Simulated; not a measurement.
# Cu4Cl4C2, r2SCAN: a self-consistent calculation at fixed positions

Program: an electronic-structure code (development build), plane waves with its own PAW datasets. The cell is a known structure type with other elements put in, then strained and with its atoms displaced. It was generated, and needn't be a real material.

## Input

Lengths are in Å, energies in eV and positions fractional. Keys for the starting density, mixing and convergence are left out.

```yaml
crystal:
  lattice:
    - [-3.752858, 4.893352, -0.001303]
    - [3.743742, -0.008388, 4.787154]
    - [3.832881, 4.955441, -0.076831]
  atoms:
    - { symbol: Cu, position: [0.506461, 0.97202, 0.51671] }
    - { symbol: Cu, position: [0.498574, 0.988048, 0.001552] }
    - { symbol: Cu, position: [0.988007, 0.485172, 0.513372] }
    - { symbol: Cu, position: [0.489259, 0.484069, 0.505758] }
    - { symbol: Cl, position: [0.316318, 0.631362, 0.957785] }
    - { symbol: Cl, position: [0.938705, 0.83996, 0.323837] }
    - { symbol: Cl, position: [0.673364, 0.340873, 0.072717] }
    - { symbol: Cl, position: [0.077359, 0.118164, 0.678331] }
    - { symbol: C, position: [0.620802, 0.234542, 0.645111] }
    - { symbol: C, position: [0.36203, 0.768599, 0.353996] }
kpoints:
  mp_grid: { grid: [4, 4, 4], shift: [0.5, 0.0, 0.0] }
magnetization:
  spin_polarized: false
scf:
  occupations: { method: fermi_dirac }
  lower_state_search: "off"
hamiltonian:
  pseudopotentials: { kind: paw }
  xc: r2scan
basis:
  ecutwfc: 500
```

## Result

- Free energy: -31357.9248 eV per cell, -3135.7925 eV per atom (its zero depends on the PAW datasets)
- Energy extrapolated to zero smearing: -31357.8236 eV per cell
- Valence electrons: 112
- k-points at the start of the run: 32
- Spin: not polarised

Electrons near each atom are the smooth valence density's integral over a sphere (radii in Å: Cu 1.40, Cl 1.28, C 1.06). The spheres may overlap, only waves up to 11 Å⁻¹ are summed, and the values aren't ionic charges.

| Atom | Electrons |
|---|---|
| Cu 1 | 18.62 |
| Cu 2 | 19.17 |
| Cu 3 | 18.87 |
| Cu 4 | 18.56 |
| Cl 5 | 6.22 |
| Cl 6 | 6.20 |
| Cl 7 | 6.17 |
| Cl 8 | 6.19 |
| C 9 | 3.70 |
| C 10 | 3.69 |

Long-wave Fourier components of the smooth valence density, as its integral over the cell times exp(-iG·r), in electrons:

| h k l | d, Å | Re | Im |
|---|---|---|---|
| 0 0 1 | 5.189 | -32.6 | 2.73 |
| 1 0 0 | 5.086 | -33.4 | -0.24 |
| 0 1 1 | 5.071 | 33.8 | 1.77 |
| 1 -1 0 | 5.058 | -33.9 | 2.62 |
| 1 0 1 | 4.923 | -2.36 | -1.75 |
| 0 1 0 | 4.824 | 0.84 | 1.25 |
| 1 -1 -1 | 3.792 | -1.16 | 0.11 |
| 1 -1 1 | 3.473 | -7.95 | -1.70 |
| 1 1 1 | 3.419 | 7.83 | -0.98 |
| 0 1 2 | 3.028 | -18.5 | 0.93 |
| 1 0 -1 | 3.010 | -5.62 | -0.29 |
| 2 -1 0 | 2.981 | 17.7 | -7.07 |
| 1 -2 -1 | 2.953 | 5.54 | -5.33 |
| 1 0 2 | 2.910 | -28.2 | 2.79 |

This state isn't known to be the ground state.
